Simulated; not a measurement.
# TaO2H2, PBE: a self-consistent calculation at fixed positions

Program: an electronic-structure code (development build), plane waves with its own PAW datasets. The cell is a known structure type with other elements put in, at an estimated volume. It was generated, and needn't be a real material.

## Input

Lengths are in Å, energies in eV and positions fractional. Keys for the starting density, mixing and convergence are left out.

```yaml
crystal:
  lattice:
    - [1.579053, 2.734997, 0.0]
    - [-1.579053, 2.734997, 0.0]
    - [0.0, 0.0, 4.790429]
  atoms:
    - { symbol: Ta, position: [0.0, 0.0, 0.0] }
    - { symbol: O, position: [0.3333, 0.3334, 0.2216] }
    - { symbol: O, position: [0.6667, 0.6666, 0.7784] }
    - { symbol: H, position: [0.3333, 0.3334, 0.4303] }
    - { symbol: H, position: [0.6667, 0.6666, 0.5697] }
kpoints:
  mp_grid: { grid: [7, 7, 4], shift: [0.0, 0.0, 0.0] }
magnetization:
  spin_polarized: false
scf:
  occupations: { method: fermi_dirac }
  lower_state_search: "off"
hamiltonian:
  pseudopotentials: { kind: paw }
  xc: pbe
basis:
  ecutwfc: 420
```

## Result

- Free energy: -11097.2639 eV per cell, -2219.4528 eV per atom (its zero depends on the PAW datasets)
- Energy extrapolated to zero smearing: -11097.2229 eV per cell
- Valence electrons: 27
- k-points at the start of the run: 60
- Spin: not polarised

Electrons near each atom are the smooth valence density's integral over a sphere (radii in Å: Ta 1.40, O 0.95, H 0.66). The spheres may overlap, only waves up to 11 Å⁻¹ are summed, and the values aren't ionic charges.

| Atom | Electrons |
|---|---|
| Ta 1 | 11.73 |
| O 2 | 5.96 |
| O 3 | 5.96 |
| H 4 | 0.99 |
| H 5 | 0.99 |

Long-wave Fourier components of the smooth valence density, as its integral over the cell times exp(-iG·r), in electrons:

| h k l | d, Å | Re | Im |
|---|---|---|---|
| 0 0 1 | 4.790 | 10.2 | 0.00 |
| 0 1 0 | 2.735 | 1.32 | 0.00 |
| 1 0 0 | 2.735 | 1.33 | 0.00 |
| 1 1 0 | 2.735 | 1.33 | 0.00 |
| 0 0 2 | 2.395 | -1.71 | 0.00 |
| 0 1 1 | 2.375 | -2.07 | 0.00 |
| 0 1 -1 | 2.375 | 11.1 | 0.00 |
| 1 0 1 | 2.375 | -2.07 | 0.00 |
| 1 0 -1 | 2.375 | 11.1 | 0.00 |
| 1 1 1 | 2.375 | 11.1 | 0.00 |
| 1 1 -1 | 2.375 | -2.07 | 0.00 |
| 0 1 2 | 1.802 | 3.91 | 0.00 |
| 0 1 -2 | 1.802 | 6.11 | 0.00 |
| 1 0 2 | 1.802 | 3.90 | 0.00 |

This state isn't known to be the ground state.
